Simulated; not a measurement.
# SI4, revPBE: a self-consistent calculation at fixed positions

Program: an electronic-structure code (development build), plane waves with its own PAW datasets. The system is an isolated atom, molecule or cluster in a periodic box.

## Input

Lengths are in Å, energies in eV and positions fractional. Keys for the starting density, mixing and convergence are left out.

```yaml
crystal:
  lattice:
    - [14.999022, 0.0, 0.0]
    - [0.0, 15.032494, 0.0]
    - [0.0, 0.0, 14.523942]
  atoms:
    - { symbol: S, position: [0.48527378, 0.503617473, 0.494230142] }
    - { symbol: I, position: [0.535979171, 0.390700486, 0.423114509] }
    - { symbol: I, position: [0.391572378, 0.469827899, 0.595619229] }
    - { symbol: I, position: [0.435668079, 0.609299514, 0.404380771] }
    - { symbol: I, position: [0.608427622, 0.578673557, 0.569006087] }
kpoints:
  mp_grid: { grid: [1, 1, 1], shift: [0.0, 0.0, 0.0] }
magnetization:
  spin_polarized: false
scf:
  occupations: { method: fermi_dirac }
  lower_state_search: "off"
hamiltonian:
  pseudopotentials: { kind: paw }
  xc: revpbe
basis:
  ecutwfc: 420
```

## Result

- Free energy: -30976.7439 eV per cell, -6195.3488 eV per atom (its zero depends on the PAW datasets)
- Energy extrapolated to zero smearing: -30976.7295 eV per cell
- Valence electrons: 74
- k-points at the start of the run: 1
- Spin: not polarised

Electrons near each atom are the smooth valence density's integral over a sphere (radii in Å: S 1.32, I 1.40). The spheres may overlap, only waves up to 11 Å⁻¹ are summed, and the values aren't ionic charges.

| Atom | Electrons |
|---|---|
| S 1 | 6.27 |
| I 2 | 15.33 |
| I 3 | 15.37 |
| I 4 | 15.28 |
| I 5 | 15.14 |

Long-wave Fourier components of the smooth valence density, as its integral over the cell times exp(-iG·r), in electrons:

| h k l | d, Å | Re | Im |
|---|---|---|---|
| 0 1 0 | 15.033 | -62.3 | 4.98 |
| 1 0 0 | 14.999 | -62.9 | -3.20 |
| 0 0 1 | 14.524 | -62.7 | -0.89 |
| 1 1 0 | 10.618 | 52.1 | 0.32 |
| 1 -1 0 | 10.618 | 53.1 | 6.78 |
| 0 1 1 | 10.445 | 52.4 | -5.92 |
| 0 1 -1 | 10.445 | 53.3 | -2.14 |
| 1 0 1 | 10.434 | 52.8 | 5.09 |
| 1 0 -1 | 10.434 | 53.9 | -1.87 |
| 1 1 1 | 8.572 | -43.9 | -6.51 |
| 1 1 -1 | 8.572 | -44.3 | 7.41 |
| 1 -1 1 | 8.572 | -46.1 | 1.01 |
| 1 -1 -1 | 8.572 | -44.5 | -10.1 |
| 0 2 0 | 7.516 | 34.0 | -7.55 |

This state isn't known to be the ground state.
